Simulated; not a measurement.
# Se2, a composed functional: a self-consistent calculation at fixed positions

Program: an electronic-structure code (development build), plane waves with its own PAW datasets. The system is an isolated atom, molecule or cluster in a periodic box.

## Input

Lengths are in Å, energies in eV and positions fractional. Keys for the starting density, mixing and convergence are left out.

```yaml
crystal:
  lattice:
    - [11.035357, 0.0, 0.0]
    - [0.0, 11.617587, 0.0]
    - [0.0, 0.0, 10.680804]
  atoms:
    - { symbol: Se, position: [0.917889, 0.516111, 0.731185] }
    - { symbol: Se, position: [0.741723, 0.645425, 0.661816] }
kpoints:
  mp_grid: { grid: [1, 1, 1], shift: [0.0, 0.0, 0.0] }
magnetization:
  spin_polarized: false
scf:
  occupations: { method: fermi_dirac }
  lower_state_search: "off"
hamiltonian:
  pseudopotentials: { kind: paw }
  xc: { exchange: r2scan, correlation: pbe }
basis:
  ecutwfc: 500
```

## Result

- Free energy: -10952.2869 eV per cell, -5476.1435 eV per atom (its zero depends on the PAW datasets)
- Energy extrapolated to zero smearing: -10952.1483 eV per cell
- Valence electrons: 32
- k-points at the start of the run: 1
- Spin: not polarised

Electrons near each atom are the smooth valence density's integral over a sphere (radii in Å: Se 1.40). The spheres may overlap, only waves up to 11 Å⁻¹ are summed, and the values aren't ionic charges.

| Atom | Electrons |
|---|---|
| Se 1 | 14.60 |
| Se 2 | 14.60 |

Long-wave Fourier components of the smooth valence density, as its integral over the cell times exp(-iG·r), in electrons:

| h k l | d, Å | Re | Im |
|---|---|---|---|
| 0 1 0 | 11.618 | -24.9 | 13.8 |
| 1 0 0 | 11.035 | 12.7 | 23.1 |
| 0 0 1 | 10.681 | -9.92 | 28.4 |
| 1 1 0 | 8.001 | -25.0 | -15.8 |
| 1 -1 0 | 8.001 | 0.10 | -17.3 |
| 0 1 1 | 7.863 | -5.00 | -28.9 |
| 0 1 -1 | 7.863 | 18.1 | 16.2 |
| 1 0 1 | 7.675 | -21.1 | 3.53 |
| 1 0 -1 | 7.675 | 18.8 | -20.9 |
| 1 1 1 | 6.404 | 21.1 | -16.8 |
| 1 1 -1 | 6.404 | -6.44 | 28.0 |
| 1 -1 1 | 6.404 | 10.6 | 3.77 |
| 1 -1 -1 | 6.404 | -20.2 | 6.93 |
| 0 2 0 | 5.809 | 10.3 | -16.6 |

This state isn't known to be the ground state.
